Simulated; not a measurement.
# H3F2, a composed functional: a self-consistent calculation at fixed positions

Program: an electronic-structure code (development build), plane waves with its own PAW datasets. The cell is a crystal's, with a point defect. It was generated, and needn't be a real material.

## Input

Lengths are in Å, energies in eV and positions fractional. Keys for the starting density, mixing and convergence are left out.

```yaml
crystal:
  lattice:
    - [-2.214326, 4.329188, 2.340177]
    - [2.186843, -0.010091, 2.332878]
    - [2.126469, 2.095524, 0.050283]
  atoms:
    - { symbol: H, position: [0.126865, 0.404621, 0.210949] }
    - { symbol: H, position: [0.37023, 0.135002, 0.731412] }
    - { symbol: H, position: [0.881402, 0.674207, 0.722238] }
    - { symbol: F, position: [0.992816, 0.001262, 0.016328] }
    - { symbol: F, position: [0.495643, 0.485916, 0.018506] }
kpoints:
  mp_grid: { grid: [4, 6, 7], shift: [0.0, 0.0, 0.5] }
magnetization:
  spin_polarized: false
scf:
  occupations: { method: fermi_dirac }
  lower_state_search: "off"
hamiltonian:
  pseudopotentials: { kind: paw }
  xc: { exchange: slater, correlation: lyp }
basis:
  ecutwfc: 420
```

## Result

- Free energy: -1609.7224 eV per cell, -321.9445 eV per atom (its zero depends on the PAW datasets)
- Energy extrapolated to zero smearing: -1609.7046 eV per cell
- Valence electrons: 17
- k-points at the start of the run: 86
- Spin: not polarised

Electrons near each atom are the smooth valence density's integral over a sphere (radii in Å: H 0.66, F 0.96). The spheres may overlap, only waves up to 11 Å⁻¹ are summed, and the values aren't ionic charges.

| Atom | Electrons |
|---|---|
| H 1 | 0.35 |
| H 2 | 0.29 |
| H 3 | 0.32 |
| F 4 | 6.51 |
| F 5 | 6.49 |

Long-wave Fourier components of the smooth valence density, as its integral over the cell times exp(-iG·r), in electrons:

| h k l | d, Å | Re | Im |
|---|---|---|---|
| 1 0 0 | 5.142 | 0.50 | -0.41 |
| 0 1 0 | 2.752 | -0.27 | -0.65 |
| 0 1 1 | 2.614 | -0.37 | -0.13 |
| 2 0 0 | 2.571 | 9.72 | 0.97 |
| 1 -1 0 | 2.565 | 9.77 | -0.31 |
| 1 0 1 | 2.546 | -0.19 | -0.13 |
| 1 1 1 | 2.544 | 9.61 | -0.58 |
| 0 0 1 | 2.470 | 9.41 | -0.79 |
| 1 1 0 | 2.309 | 8.10 | 0.87 |
| 1 -1 -1 | 2.162 | 7.60 | 0.90 |
| 2 0 1 | 2.131 | 7.57 | -0.44 |
| 2 1 1 | 2.049 | 0.12 | -0.11 |
| 2 -1 0 | 2.009 | 0.15 | 0.67 |
| 1 0 -1 | 2.003 | 0.19 | 0.07 |

This state isn't known to be the ground state.
